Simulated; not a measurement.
# RhSi, r2SCAN: a self-consistent calculation at fixed positions

Program: an electronic-structure code (development build), plane waves with its own PAW datasets. The cell is a known structure type with other elements put in, then strained and with its atoms displaced. It was generated, and needn't be a real material.

## Input

Lengths are in Å, energies in eV and positions fractional. Keys for the starting density, mixing and convergence are left out.

```yaml
crystal:
  lattice:
    - [3.126596, 0.015583, 0.098053]
    - [0.015583, 3.086444, -0.031376]
    - [0.098053, -0.031376, 3.107195]
  atoms:
    - { symbol: Rh, position: [0.512336, 0.490436, 0.468315] }
    - { symbol: Si, position: [0.023262, 0.985654, 0.023376] }
kpoints:
  mp_grid: { grid: [6, 6, 6], shift: [0.5, 0.5, 0.0] }
magnetization:
  spin_polarized: false
scf:
  occupations: { method: fermi_dirac, width: 0.0398 }
  lower_state_search: "off"
hamiltonian:
  pseudopotentials: { kind: paw }
  xc: r2scan
basis:
  ecutwfc: 500
```

## Result

- Free energy: -7054.9866 eV per cell, -3527.4933 eV per atom (its zero depends on the PAW datasets)
- Energy extrapolated to zero smearing: -7054.9809 eV per cell
- Valence electrons: 21
- k-points at the start of the run: 108
- Spin: not polarised

Electrons near each atom are the smooth valence density's integral over a sphere (radii in Å: Rh 1.40, Si 1.40). The spheres may overlap, only waves up to 11 Å⁻¹ are summed, and the values aren't ionic charges.

| Atom | Electrons |
|---|---|
| Rh 1 | 16.32 |
| Si 2 | 3.27 |

Long-wave Fourier components of the smooth valence density, as the integral over the cell of the density times exp(-iG·r), in electrons:

| h k l | d, Å | Re | Im |
|---|---|---|---|
| 1 0 0 | 3.122 | -9.95 | 0.69 |
| 0 0 1 | 3.102 | -9.72 | -2.40 |
| 0 1 0 | 3.086 | -9.89 | -0.56 |
| 1 0 1 | 2.273 | 8.15 | 0.91 |
| 0 1 -1 | 2.211 | 7.78 | -1.03 |
| 1 1 0 | 2.207 | 7.82 | -0.14 |
| 1 -1 0 | 2.183 | 7.60 | -1.07 |
| 0 1 1 | 2.165 | 7.33 | 1.91 |
| 1 0 -1 | 2.134 | 7.10 | -2.00 |
| 1 -1 1 | 1.837 | -5.86 | -0.32 |
| 1 1 1 | 1.824 | -5.72 | -1.01 |
| 1 1 -1 | 1.774 | -5.45 | 1.15 |
| 1 -1 -1 | 1.738 | -5.11 | 1.74 |
| 2 0 0 | 1.561 | 3.93 | -0.59 |

This state isn't known to be the ground state.
